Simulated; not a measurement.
# ErB5, PBE: a self-consistent calculation at fixed positions

Program: an electronic-structure code (development build), plane waves with its own PAW datasets. The cell is a crystal's, with a point defect. It was generated, and needn't be a real material.

## Input

Lengths are in Å, energies in eV and positions fractional. Keys for the starting density, mixing and convergence are left out.

```yaml
crystal:
  lattice:
    - [4.089103, 0.028773, -0.054956]
    - [0.028773, 4.054514, 0.005807]
    - [-0.054956, 0.005807, 4.15974]
  atoms:
    - { symbol: Er, position: [0.032034, 0.022439, 0.990304] }
    - { symbol: B, position: [0.539774, 0.496514, 0.209504] }
    - { symbol: B, position: [0.5535, 0.449438, 0.753949] }
    - { symbol: B, position: [0.24372, 0.52924, 0.508018] }
    - { symbol: B, position: [0.486705, 0.217169, 0.508349] }
    - { symbol: B, position: [0.479953, 0.870764, 0.485404] }
kpoints:
  mp_grid: { grid: [5, 5, 4], shift: [0.0, 0.5, 0.5] }
magnetization:
  spin_polarized: false
scf:
  occupations: { method: fermi_dirac }
  lower_state_search: "off"
hamiltonian:
  pseudopotentials: { kind: paw }
  xc: pbe
basis:
  ecutwfc: 420
```

## Result

- Free energy: -12863.3366 eV per cell, -2143.8894 eV per atom (its zero depends on the PAW datasets)
- Energy extrapolated to zero smearing: -12863.0843 eV per cell
- Valence electrons: 37
- k-points at the start of the run: 50
- Spin: not polarised

Electrons near each atom are the smooth valence density's integral over a sphere (radii in Å: Er 1.40, B 1.15). The spheres may overlap, only waves up to 11 Å⁻¹ are summed, and the values aren't ionic charges.

| Atom | Electrons |
|---|---|
| Er 1 | 19.91 |
| B 2 | 3.02 |
| B 3 | 3.46 |
| B 4 | 3.44 |
| B 5 | 4.31 |
| B 6 | 3.44 |

Long-wave Fourier components of the smooth valence density, as its integral over the cell times exp(-iG·r), in electrons:

| h k l | d, Å | Re | Im |
|---|---|---|---|
| 0 0 1 | 4.159 | 11.6 | 1.17 |
| 1 0 0 | 4.088 | 9.00 | -4.70 |
| 0 1 0 | 4.054 | 12.9 | -3.29 |
| 1 0 -1 | 2.955 | 16.4 | -1.92 |
| 0 1 1 | 2.908 | 14.5 | -1.12 |
| 1 1 0 | 2.899 | 15.0 | -3.40 |
| 0 1 -1 | 2.898 | 13.0 | -2.52 |
| 1 0 1 | 2.877 | 16.3 | -0.24 |
| 1 -1 0 | 2.858 | 14.7 | -1.36 |
| 1 1 -1 | 2.397 | 12.6 | -6.26 |
| 1 -1 -1 | 2.379 | 13.0 | -1.83 |
| 1 1 1 | 2.360 | 12.2 | -4.35 |
| 1 -1 1 | 2.333 | 13.6 | -0.46 |
| 0 0 2 | 2.079 | 11.5 | 0.97 |

This state isn't known to be the ground state.
